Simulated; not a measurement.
# BaTiO3, revPBE: a self-consistent calculation at fixed positions

Program: an electronic-structure code (development build), plane waves with its own PAW datasets. The cell matches entry 2100862 of the Crystallography Open Database, at 0.966 times its volume per atom.

## Input

Lengths are in Å, energies in eV and positions fractional. Keys for the starting density, mixing and convergence are left out.

```yaml
crystal:
  lattice:
    - [3.95964206, 0.0, 0.0]
    - [0.0, 3.95964206, 0.0]
    - [0.0, 0.0, 3.95964206]
  atoms:
    - { symbol: Ba, position: [0.5, 0.5, 0.5] }
    - { symbol: Ti, position: [0.0, 0.0, 0.0] }
    - { symbol: O, position: [0.5, 0.0, 0.0] }
    - { symbol: O, position: [0.0, 0.5, 0.0] }
    - { symbol: O, position: [0.0, 0.0, 0.5] }
kpoints:
  mp_grid: { grid: [5, 5, 5], shift: [0.5, 0.5, 0.5] }
magnetization:
  spin_polarized: false
scf:
  occupations: { method: fermi_dirac }
  lower_state_search: "off"
hamiltonian:
  pseudopotentials: { kind: paw }
  xc: revpbe
basis:
  ecutwfc: 420
```

## Result

- Free energy: -10172.9641 eV per cell, -2034.5928 eV per atom (its zero depends on the PAW datasets)
- Energy extrapolated to zero smearing: -10172.9641 eV per cell
- Valence electrons: 40
- k-points at the start of the run: 10
- Spin: not polarised

Electrons near each atom are the smooth valence density's integral over a sphere (radii in Å: Ba 1.40, Ti 1.40, O 0.95). The spheres may overlap, only waves up to 11 Å⁻¹ are summed, and the values aren't ionic charges.

| Atom | Electrons |
|---|---|
| Ba 1 | 7.48 |
| Ti 2 | 11.85 |
| O 3 | 5.73 |
| O 4 | 5.73 |
| O 5 | 5.73 |

Long-wave Fourier components of the smooth valence density, as its integral over the cell times exp(-iG·r), in electrons:

| h k l | d, Å | Re | Im |
|---|---|---|---|
| 0 0 1 | 3.960 | 8.52 | 0.00 |
| 0 1 0 | 3.960 | 8.52 | 0.00 |
| 1 0 0 | 3.960 | 8.52 | 0.00 |
| 0 1 1 | 2.800 | 5.46 | 0.00 |
| 0 1 -1 | 2.800 | 5.46 | 0.00 |
| 1 0 1 | 2.800 | 5.46 | 0.00 |
| 1 0 -1 | 2.800 | 5.46 | 0.00 |
| 1 1 0 | 2.800 | 5.46 | 0.00 |
| 1 -1 0 | 2.800 | 5.46 | 0.00 |
| 1 1 1 | 2.286 | -6.94 | 0.00 |
| 1 1 -1 | 2.286 | -6.94 | 0.00 |
| 1 -1 1 | 2.286 | -6.94 | 0.00 |
| 1 -1 -1 | 2.286 | -6.94 | 0.00 |
| 0 0 2 | 1.980 | 14.6 | 0.00 |

This state isn't known to be the ground state.
